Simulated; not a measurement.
# Na2N4P2Dy2Rh4, PBE: a self-consistent calculation at fixed positions

Program: an electronic-structure code (development build), plane waves with its own PAW datasets. The cell is a stack of two films. It was generated, and needn't be a real material.

## Input

Lengths are in Å, energies in eV and positions fractional. Keys for the starting density, mixing and convergence are left out.

```yaml
crystal:
  lattice:
    - [5.239254, 0.303585, -0.035099]
    - [0.283469, 4.974228, 0.045203]
    - [-0.054947, 0.070555, 8.396737]
  atoms:
    - { symbol: Na, position: [0.178778, 0.874799, 0.101111] }
    - { symbol: Na, position: [0.692306, 0.82429, 0.296561] }
    - { symbol: "N", position: [0.878911, 0.43716, 0.247994] }
    - { symbol: "N", position: [0.365717, 0.41905, 0.158231] }
    - { symbol: "N", position: [0.279772, 0.058887, 0.351912] }
    - { symbol: "N", position: [0.748236, 0.999589, 0.033914] }
    - { symbol: P, position: [0.695453, 0.34565, 0.12038] }
    - { symbol: P, position: [0.185202, 0.359058, 0.313577] }
    - { symbol: Dy, position: [0.543499, 0.401019, 0.610456] }
    - { symbol: Dy, position: [0.994936, 0.351413, 0.902821] }
    - { symbol: Rh, position: [0.27196, 0.838583, 0.773674] }
    - { symbol: Rh, position: [0.011126, 0.142096, 0.51759] }
    - { symbol: Rh, position: [0.009915, 0.593176, 0.489567] }
    - { symbol: Rh, position: [0.754902, 0.869152, 0.743473] }
kpoints:
  mp_grid: { grid: [4, 4, 2], shift: [0.5, 0.5, 0.0] }
magnetization:
  spin_polarized: false
scf:
  occupations: { method: fermi_dirac }
  lower_state_search: "off"
hamiltonian:
  pseudopotentials: { kind: paw }
  xc: pbe
basis:
  ecutwfc: 420
```

## Result

- Free energy: -52832.1930 eV per cell, -3773.7281 eV per atom (its zero depends on the PAW datasets)
- Energy extrapolated to zero smearing: -52831.3358 eV per cell
- Valence electrons: 156
- k-points at the start of the run: 16
- Spin: not polarised

Electrons near each atom are the smooth valence density's integral over a sphere (radii in Å: Na 1.40, N 1.02, P 1.39, Dy 1.40, Rh 1.40). The spheres may overlap, only waves up to 11 Å⁻¹ are summed, and the values aren't ionic charges.

| Atom | Electrons |
|---|---|
| Na 1 | 8.51 |
| Na 2 | 8.69 |
| N 3 | 5.38 |
| N 4 | 5.12 |
| N 5 | 5.13 |
| N 6 | 4.67 |
| P 7 | 6.46 |
| P 8 | 7.88 |
| Dy 9 | 17.98 |
| Dy 10 | 18.03 |
| Rh 11 | 16.14 |
| Rh 12 | 16.73 |
| Rh 13 | 16.81 |
| Rh 14 | 16.17 |

Long-wave Fourier components of the smooth valence density, as its integral over the cell times exp(-iG·r), in electrons:

| h k l | d, Å | Re | Im |
|---|---|---|---|
| 0 0 1 | 8.395 | -18.7 | 21.2 |
| 1 0 0 | 5.213 | 28.1 | 3.44 |
| 0 1 0 | 4.949 | -3.03 | -1.49 |
| 1 0 -1 | 4.458 | 1.58 | -1.68 |
| 1 0 1 | 4.400 | -4.97 | -4.23 |
| 0 1 1 | 4.298 | 2.97 | 5.96 |
| 0 1 -1 | 4.229 | 13.1 | -1.36 |
| 0 0 2 | 4.197 | -0.71 | -4.61 |
| 1 1 0 | 3.814 | -0.04 | -9.77 |
| 1 1 1 | 3.477 | 1.10 | 4.44 |
| 1 1 -1 | 3.468 | -2.19 | -18.7 |
| 1 -1 0 | 3.400 | -1.41 | 4.54 |
| 1 0 -2 | 3.293 | 23.1 | -26.4 |
| 1 0 2 | 3.246 | 30.2 | 18.4 |

This state isn't known to be the ground state.
